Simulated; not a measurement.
# Ti, r2SCAN: a self-consistent calculation at fixed positions

Program: an electronic-structure code (development build), plane waves with its own PAW datasets. The system is an isolated atom, molecule or cluster in a periodic box.

## Input

Lengths are in Å, energies in eV and positions fractional. Keys for the starting density, mixing and convergence are left out.

```yaml
crystal:
  lattice:
    - [7.634715, 0.0, 0.0]
    - [0.0, 7.634715, 0.0]
    - [0.0, 0.0, 7.634715]
  atoms:
    - { symbol: Ti, position: [0.5, 0.5, 0.5], spin: 2.0 }
kpoints:
  mp_grid: { grid: [1, 1, 1], shift: [0.0, 0.0, 0.0] }
magnetization:
  spin_polarized: true
scf:
  occupations: { method: methfessel_paxton, width: 0.0652 }
hamiltonian:
  pseudopotentials: { kind: paw }
  xc: r2scan
basis:
  ecutwfc: 500
```

## Result

- Free energy: -2499.8582 eV per cell, -2499.8582 eV per atom (its zero depends on the PAW datasets)
- Energy extrapolated to zero smearing: -2499.8582 eV per cell
- Valence electrons: 12
- k-points at the start of the run: 1 (the crystal's symmetry wasn't imposed)
- Spin: collinear
- Total spin moment of the cell: about 4.0 μB

Electrons near each atom are the smooth valence density's integral over a sphere (radii in Å: Ti 1.40). The spheres may overlap, only waves up to 11 Å⁻¹ are summed, and the values aren't ionic charges. The spin moments are the program's own, from other spheres that don't overlap.

| Atom | Electrons | Spin moment, μB |
|---|---|---|
| Ti 1 | 10.61 | 3.91 |

Long-wave Fourier components of the smooth valence density, as its integral over the cell times exp(-iG·r), in electrons:

| h k l | d, Å | Re | Im |
|---|---|---|---|
| 0 0 1 | 7.635 | -10.8 | 0.00 |
| 0 1 0 | 7.635 | -10.8 | 0.00 |
| 1 0 0 | 7.635 | -10.8 | 0.00 |
| 0 1 1 | 5.399 | 9.95 | 0.00 |
| 0 1 -1 | 5.399 | 9.96 | 0.00 |
| 1 0 1 | 5.399 | 9.96 | 0.00 |
| 1 0 -1 | 5.399 | 9.95 | 0.00 |
| 1 1 0 | 5.399 | 9.96 | 0.00 |
| 1 -1 0 | 5.399 | 9.95 | 0.00 |
| 1 1 1 | 4.408 | -9.22 | 0.00 |
| 1 1 -1 | 4.408 | -9.22 | 0.00 |
| 1 -1 1 | 4.408 | -9.22 | 0.00 |
| 1 -1 -1 | 4.408 | -9.27 | 0.00 |
| 0 0 2 | 3.817 | 8.72 | 0.00 |

This state isn't known to be the ground state.
